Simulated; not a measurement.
# NaZn4P3, a composed functional: a self-consistent calculation at fixed positions

Program: an electronic-structure code (development build), plane waves with its own PAW datasets. The cell is a known structure type with other elements put in, at an estimated volume. It was generated, and needn't be a real material.

## Input

Lengths are in Å, energies in eV and positions fractional. Keys for the starting density, mixing and convergence are left out.

```yaml
crystal:
  lattice:
    - [2.016064, 3.49192, 0.0]
    - [-2.016064, 3.49192, 0.0]
    - [0.0, -2.327947, 10.592709]
  atoms:
    - { symbol: Na, position: [0.5, 0.5, 0.5] }
    - { symbol: Zn, position: [0.09206, 0.09206, 0.27618] }
    - { symbol: Zn, position: [0.90794, 0.90794, 0.72382] }
    - { symbol: Zn, position: [0.3006, 0.3006, 0.9018] }
    - { symbol: Zn, position: [0.6994, 0.6994, 0.0982] }
    - { symbol: P, position: [0.22599, 0.22599, 0.67797] }
    - { symbol: P, position: [0.77401, 0.77401, 0.32203] }
    - { symbol: P, position: [0.0, 0.0, 0.0] }
kpoints:
  mp_grid: { grid: [3, 3, 1], shift: [0, 0, 0] }
magnetization:
  spin_polarized: false
scf:
  occupations: { method: methfessel_paxton, width: 0.0102 }
hamiltonian:
  pseudopotentials: { kind: paw }
  xc: { preset: r2scan0, exx: 0.064 }
total_charge: 2
basis:
  ecutwfc: 500
```

## Result

The hybrid ran on the mesh above. Its free energy and density were then corrected to a 5×5×2 mesh, by adding the change that an r2SCAN run showed between the two meshes.

- Free energy: -17082.6979 eV per cell, -2135.3372 eV per atom (its zero depends on the PAW datasets)
- Valence electrons: 70
- k-points at the start of the run: 4
- Spin: not polarised

Electrons near each atom are the smooth valence density's integral over a sphere (radii in Å: Na 1.40, Zn 1.40, P 1.39). The spheres may overlap, only waves up to 11 Å⁻¹ are summed, and the values aren't ionic charges.

| Atom | Electrons |
|---|---|
| Na 1 | 8.21 |
| Zn 2 | 11.20 |
| Zn 3 | 11.20 |
| Zn 4 | 11.10 |
| Zn 5 | 11.10 |
| P 6 | 4.35 |
| P 7 | 4.35 |
| P 8 | 4.32 |

Long-wave Fourier components of the smooth valence density, as its integral over the cell times exp(-iG·r), in electrons:

| h k l | d, Å | Re | Im |
|---|---|---|---|
| 0 0 1 | 10.593 | 6.94 | 0.00 |
| 0 0 2 | 5.296 | -5.91 | 0.00 |
| 0 0 3 | 3.531 | 3.56 | 0.00 |
| 0 1 0 | 3.471 | 5.35 | 0.00 |
| 1 0 0 | 3.471 | 5.35 | 0.00 |
| 1 1 -1 | 3.471 | 5.35 | 0.00 |
| 0 1 -1 | 3.410 | -2.28 | 0.00 |
| 1 0 -1 | 3.410 | -2.28 | 0.00 |
| 1 1 0 | 3.410 | -2.27 | 0.00 |
| 0 1 1 | 3.197 | 5.49 | 0.00 |
| 1 0 1 | 3.197 | 5.49 | 0.00 |
| 1 1 -2 | 3.197 | 5.37 | 0.00 |
| 0 1 -2 | 3.060 | -35.9 | 0.00 |
| 1 0 -2 | 3.060 | -35.9 | 0.00 |

This state isn't known to be the ground state.
